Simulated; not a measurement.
# Sc2Fe4, PBEsol: a self-consistent calculation at fixed positions

Program: an electronic-structure code (development build), plane waves with its own PAW datasets. The cell is strained, with displaced atoms. It was generated, and needn't be a real material.

## Input

Lengths are in Å, energies in eV and positions fractional. Keys for the starting density, mixing and convergence are left out.

```yaml
crystal:
  lattice:
    - [0.002381, 3.505675, 3.478821]
    - [3.50961, 0.002457, 3.478744]
    - [3.527642, 3.52363, -0.015574]
  atoms:
    - { symbol: Sc, position: [0.017928, 0.005975, 0.98542] }
    - { symbol: Sc, position: [0.252036, 0.257275, 0.24142] }
    - { symbol: Fe, position: [0.592023, 0.639223, 0.643794], spin: 4, spin_axis: [0.70751, 0.7067, -0.00312] }
    - { symbol: Fe, position: [0.116212, 0.638399, 0.611198], spin: -4, spin_axis: [0.70751, 0.7067, -0.00312] }
    - { symbol: Fe, position: [0.639782, 0.610608, 0.135937], spin: 4, spin_axis: [0.70751, 0.7067, -0.00312] }
    - { symbol: Fe, position: [0.604419, 0.112253, 0.649277], spin: -4, spin_axis: [0.70751, 0.7067, -0.00312] }
kpoints:
  mp_grid: { grid: [5, 5, 5], shift: [0.5, 0.5, 0.5] }
magnetization:
  noncollinear: true
  spin_orbit: false
scf:
  occupations: { method: gaussian, width: 0.0131 }
hamiltonian:
  pseudopotentials: { kind: paw }
  xc: pbesol
basis:
  ecutwfc: 420
```

## Result

- Free energy: -22019.4927 eV per cell, -3669.9155 eV per atom (its zero depends on the PAW datasets)
- Energy extrapolated to zero smearing: -22019.4925 eV per cell
- Valence electrons: 86
- k-points at the start of the run: 63
- Spin: spinor wavefunctions
- Total spin moment of the cell: about (4.0, 4.0, 0.0) μB

Electrons near each atom are the smooth valence density's integral over a sphere (radii in Å: Sc 1.40, Fe 1.40). The spheres may overlap, only waves up to 11 Å⁻¹ are summed, and the values aren't ionic charges. The spin moments are the program's own, under a smooth weight round each atom that overlaps its neighbours', so an atom can show some of a neighbour's spin and they needn't add up to the total.

| Atom | Electrons | Spin moment (x, y, z), μB |
|---|---|---|
| Sc 1 | 9.71 | -0.24, -0.24, 0.00 |
| Sc 2 | 9.68 | -0.25, -0.25, 0.00 |
| Fe 3 | 15.94 | 1.17, 1.17, -0.01 |
| Fe 4 | 15.92 | 1.22, 1.22, -0.01 |
| Fe 5 | 15.90 | 1.24, 1.24, -0.01 |
| Fe 6 | 15.94 | 1.19, 1.19, -0.01 |

Long-wave Fourier components of the smooth valence density, as the integral over the cell of the density times exp(-iG·r), in electrons:

| h k l | d, Å | Re | Im |
|---|---|---|---|
| 0 0 1 | 4.068 | -9.11 | 12.4 |
| 1 1 1 | 4.044 | -10.3 | -11.6 |
| 1 0 0 | 4.040 | -12.4 | 7.81 |
| 0 1 0 | 4.040 | -9.52 | 11.9 |
| 0 1 1 | 3.517 | -1.92 | 0.56 |
| 1 0 1 | 3.513 | 1.07 | -0.69 |
| 1 1 0 | 3.486 | -0.86 | -0.84 |
| 1 1 2 | 2.493 | 10.6 | 3.53 |
| 1 0 -1 | 2.482 | 9.48 | 5.15 |
| 0 1 -1 | 2.480 | 10.7 | -6.55 |
| 1 -1 0 | 2.479 | 10.0 | -0.99 |
| 1 2 1 | 2.471 | 10.6 | -1.32 |
| 2 1 1 | 2.469 | 10.4 | -3.95 |
| 0 1 2 | 2.126 | 16.8 | 17.0 |

This state isn't known to be the ground state.
